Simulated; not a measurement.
# Ba2Y2F12, r2SCAN: a self-consistent calculation at fixed positions

Program: an electronic-structure code (development build), plane waves with its own PAW datasets. The cell is a known structure type with other elements put in, then strained and with its atoms displaced. It was generated, and needn't be a real material.

## Input

Lengths are in Å, energies in eV and positions fractional. Keys for the starting density, mixing and convergence are left out.

```yaml
crystal:
  lattice:
    - [4.065802, 5.765361, -0.077961]
    - [4.024078, -5.737142, -0.272922]
    - [0.251753, -0.094605, -5.621808]
  atoms:
    - { symbol: Ba, position: [0.25094, 0.765368, 0.575616] }
    - { symbol: Ba, position: [0.730958, 0.22944, 0.455183] }
    - { symbol: "Y", position: [0.24168, 0.259983, 0.001387] }
    - { symbol: "Y", position: [0.751063, 0.741345, 0.022846] }
    - { symbol: F, position: [0.427744, 0.576431, 0.857711] }
    - { symbol: F, position: [0.063736, 0.944697, 0.866893] }
    - { symbol: F, position: [0.572554, 0.446806, 0.196423] }
    - { symbol: F, position: [0.913118, 0.086482, 0.155779] }
    - { symbol: F, position: [0.687626, 0.937393, 0.766599] }
    - { symbol: F, position: [0.805751, 0.589275, 0.779893] }
    - { symbol: F, position: [0.947506, 0.655827, 0.28218] }
    - { symbol: F, position: [0.572425, 0.803259, 0.253198] }
    - { symbol: F, position: [0.333699, 0.078033, 0.265627] }
    - { symbol: F, position: [0.17941, 0.439655, 0.236468] }
    - { symbol: F, position: [0.055017, 0.320696, 0.733494] }
    - { symbol: F, position: [0.399209, 0.161963, 0.731763] }
kpoints:
  mp_grid: { grid: [3, 3, 3], shift: [0.0, 0.0, 0.5] }
magnetization:
  spin_polarized: false
scf:
  occupations: { method: fermi_dirac }
  lower_state_search: "off"
hamiltonian:
  pseudopotentials: { kind: paw }
  xc: r2scan
basis:
  ecutwfc: 500
```

## Result

- Free energy: -29388.0280 eV per cell, -1836.7517 eV per atom (its zero depends on the PAW datasets)
- Energy extrapolated to zero smearing: -29387.7610 eV per cell
- Valence electrons: 126
- k-points at the start of the run: 14
- Spin: not polarised

Electrons near each atom are the smooth valence density's integral over a sphere (radii in Å: Ba 1.40, Y 1.40, F 0.96). The spheres may overlap, only waves up to 11 Å⁻¹ are summed, and the values aren't ionic charges.

| Atom | Electrons |
|---|---|
| Ba 1 | 7.30 |
| Ba 2 | 7.33 |
| Y 3 | 9.13 |
| Y 4 | 9.54 |
| F 5 | 6.71 |
| F 6 | 6.69 |
| F 7 | 6.71 |
| F 8 | 6.68 |
| F 9 | 6.73 |
| F 10 | 6.76 |
| F 11 | 6.67 |
| F 12 | 6.74 |
| F 13 | 6.73 |
| F 14 | 6.68 |
| F 15 | 6.70 |
| F 16 | 6.70 |

Long-wave Fourier components of the smooth valence density, as its integral over the cell times exp(-iG·r), in electrons:

| h k l | d, Å | Re | Im |
|---|---|---|---|
| 1 0 0 | 6.632 | -0.11 | 0.41 |
| 0 1 0 | 6.574 | -0.27 | 0.40 |
| 1 -1 0 | 5.749 | 19.1 | 2.20 |
| 0 0 1 | 5.603 | 17.2 | -1.73 |
| 0 1 1 | 4.471 | -2.00 | 6.33 |
| 1 0 1 | 4.396 | 4.45 | 2.74 |
| 1 0 -1 | 4.173 | 0.04 | -0.86 |
| 0 1 -1 | 4.084 | -0.91 | -1.94 |
| 1 -1 -1 | 4.083 | 32.5 | 4.08 |
| 1 1 0 | 4.033 | -17.4 | -1.88 |
| 1 -1 1 | 3.946 | 31.4 | 4.87 |
| 2 -1 0 | 3.474 | -4.11 | 2.70 |
| 1 -2 0 | 3.449 | -3.32 | -1.28 |
| 1 1 1 | 3.419 | -4.33 | -1.45 |

This state isn't known to be the ground state.
